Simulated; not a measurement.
# V2Cl6, r2SCAN: a self-consistent calculation at fixed positions

Program: an electronic-structure code (development build), plane waves with its own PAW datasets. The cell is a slab in vacuum. It was generated, and needn't be a real material.

## Input

Lengths are in Å, energies in eV and positions fractional. Keys for the starting density, mixing and convergence are left out.

```yaml
crystal:
  lattice:
    - [5.876819, 0.0, 0.0]
    - [-3.028684, 5.862188, 0.0]
    - [0.0, 0.0, 21.13461511]
  atoms:
    - { symbol: V, position: [0.556051, 0.091989, 0.45850562] }
    - { symbol: V, position: [0.086613, 0.165894, 0.5392889] }
    - { symbol: Cl, position: [0.105103, 0.854297, 0.47693706] }
    - { symbol: Cl, position: [0.559418, 0.791841, 0.40218381] }
    - { symbol: Cl, position: [0.632565, 0.932169, 0.55390674] }
    - { symbol: Cl, position: [0.516321, 0.384056, 0.52222399] }
    - { symbol: Cl, position: [0.052089, 0.459662, 0.59781619] }
    - { symbol: Cl, position: [0.980355, 0.305711, 0.44830738] }
kpoints:
  mp_grid: { grid: [4, 3, 1], shift: [0.5, 0.0, 0.0] }
magnetization:
  spin_polarized: false
scf:
  occupations: { method: fermi_dirac }
  lower_state_search: "off"
hamiltonian:
  pseudopotentials: { kind: paw }
  xc: r2scan
efield:
  axis: 3
  dipole_correction: true
basis:
  ecutwfc: 500
```

## Result

- Free energy: -12343.4196 eV per cell, -1542.9274 eV per atom (its zero depends on the PAW datasets)
- Energy extrapolated to zero smearing: -12343.2107 eV per cell
- Valence electrons: 68
- k-points at the start of the run: 6
- Spin: not polarised

Electrons near each atom are the smooth valence density's integral over a sphere (radii in Å: V 1.40, Cl 1.28). The spheres may overlap, only waves up to 11 Å⁻¹ are summed, and the values aren't ionic charges.

| Atom | Electrons |
|---|---|
| V 1 | 12.07 |
| V 2 | 12.00 |
| Cl 3 | 6.22 |
| Cl 4 | 6.18 |
| Cl 5 | 6.23 |
| Cl 6 | 6.26 |
| Cl 7 | 6.16 |
| Cl 8 | 6.30 |

Long-wave Fourier components of the smooth valence density, as the integral over the cell of the density times exp(-iG·r), in electrons:

| h k l | d, Å | Re | Im |
|---|---|---|---|
| 0 0 1 | 21.135 | -62.8 | -0.10 |
| 0 0 2 | 10.567 | 49.1 | 0.20 |
| 0 0 3 | 7.045 | -31.5 | -0.29 |
| 0 1 0 | 5.862 | 13.2 | -13.6 |
| 0 1 1 | 5.649 | -9.54 | 9.69 |
| 0 1 -1 | 5.649 | -16.8 | 17.6 |
| 1 -1 0 | 5.286 | -5.80 | 12.3 |
| 0 0 4 | 5.284 | 14.9 | 0.34 |
| 1 0 0 | 5.221 | -0.12 | 0.43 |
| 1 -1 1 | 5.128 | 3.89 | -7.42 |
| 1 -1 -1 | 5.128 | 5.51 | -12.6 |
| 0 1 2 | 5.126 | 7.19 | -7.21 |
| 0 1 -2 | 5.126 | 18.6 | -19.8 |
| 1 0 1 | 5.069 | 2.90 | 6.20 |

This state isn't known to be the ground state.
